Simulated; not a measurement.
# Na2As4In2K4, a composed functional: a self-consistent calculation at fixed positions

Program: an electronic-structure code (development build), plane waves with its own PAW datasets. The cell is strained, with displaced atoms. It was generated, and needn't be a real material.

## Input

Lengths are in Å, energies in eV and positions fractional. Keys for the starting density, mixing and convergence are left out.

```yaml
crystal:
  lattice:
    - [0.065579, -0.096085, 6.872266]
    - [6.748373, 0.094998, 0.065463]
    - [3.448645, 7.739073, -3.511685]
  atoms:
    - { symbol: Na, position: [0.239399, 0.009806, 0.986586] }
    - { symbol: Na, position: [0.744178, 0.987617, 0.000639] }
    - { symbol: As, position: [0.590003, 0.609718, 0.190451] }
    - { symbol: As, position: [0.385343, 0.390459, 0.798942] }
    - { symbol: As, position: [0.898517, 0.831782, 0.807598] }
    - { symbol: As, position: [0.107924, 0.189949, 0.190292] }
    - { symbol: In, position: [0.734698, 0.49472, 0.998382] }
    - { symbol: In, position: [0.23977, 0.502154, 0.999304] }
    - { symbol: K, position: [0.822518, 0.423846, 0.660083] }
    - { symbol: K, position: [0.169255, 0.591266, 0.357186] }
    - { symbol: K, position: [0.671333, 0.073994, 0.344218] }
    - { symbol: K, position: [0.338309, 0.936896, 0.657641] }
kpoints:
  mp_grid: { grid: [3, 3, 3], shift: [0.5, 0.5, 0.5] }
magnetization:
  spin_polarized: false
scf:
  occupations: { method: fermi_dirac }
  lower_state_search: "off"
hamiltonian:
  pseudopotentials: { kind: paw }
  xc:
    exchange: { pbe: { weight: 1.0, kappa: 0.494, mu: 0.2291 } }
    correlation: lda
basis:
  ecutwfc: 420
```

## Result

- Free energy: -40086.3848 eV per cell, -3340.5321 eV per atom (its zero depends on the PAW datasets)
- Energy extrapolated to zero smearing: -40086.3842 eV per cell
- Valence electrons: 140
- k-points at the start of the run: 14
- Spin: not polarised

Electrons near each atom are the smooth valence density's integral over a sphere (radii in Å: Na 1.40, As 1.40, In 1.40, K 1.40). The spheres may overlap, only waves up to 11 Å⁻¹ are summed, and the values aren't ionic charges.

| Atom | Electrons |
|---|---|
| Na 1 | 8.36 |
| Na 2 | 8.34 |
| As 3 | 14.11 |
| As 4 | 14.09 |
| As 5 | 14.08 |
| As 6 | 14.10 |
| In 7 | 11.53 |
| In 8 | 11.58 |
| K 9 | 7.83 |
| K 10 | 7.83 |
| K 11 | 7.84 |
| K 12 | 7.84 |

Long-wave Fourier components of the smooth valence density, as the integral over the cell of the density times exp(-iG·r), in electrons:

| h k l | d, Å | Re | Im |
|---|---|---|---|
| 0 0 1 | 7.639 | 41.9 | 1.80 |
| 1 0 -1 | 6.333 | 0.01 | -0.96 |
| 0 1 1 | 6.237 | -14.7 | 1.02 |
| 1 0 0 | 6.199 | -0.86 | -1.73 |
| 0 1 0 | 6.107 | -14.6 | -0.72 |
| 1 1 0 | 4.861 | -0.05 | 1.03 |
| 1 -1 -1 | 4.766 | 5.73 | 0.28 |
| 1 0 -2 | 4.148 | 0.56 | -1.69 |
| 0 1 2 | 4.121 | -3.99 | 4.02 |
| 1 -1 -2 | 4.118 | -22.8 | 0.92 |
| 1 1 1 | 4.102 | -22.4 | -1.77 |
| 1 1 -1 | 4.101 | 23.1 | -0.63 |
| 1 0 1 | 4.036 | 0.84 | 0.83 |
| 0 1 -1 | 4.010 | -1.15 | -1.54 |

This state isn't known to be the ground state.
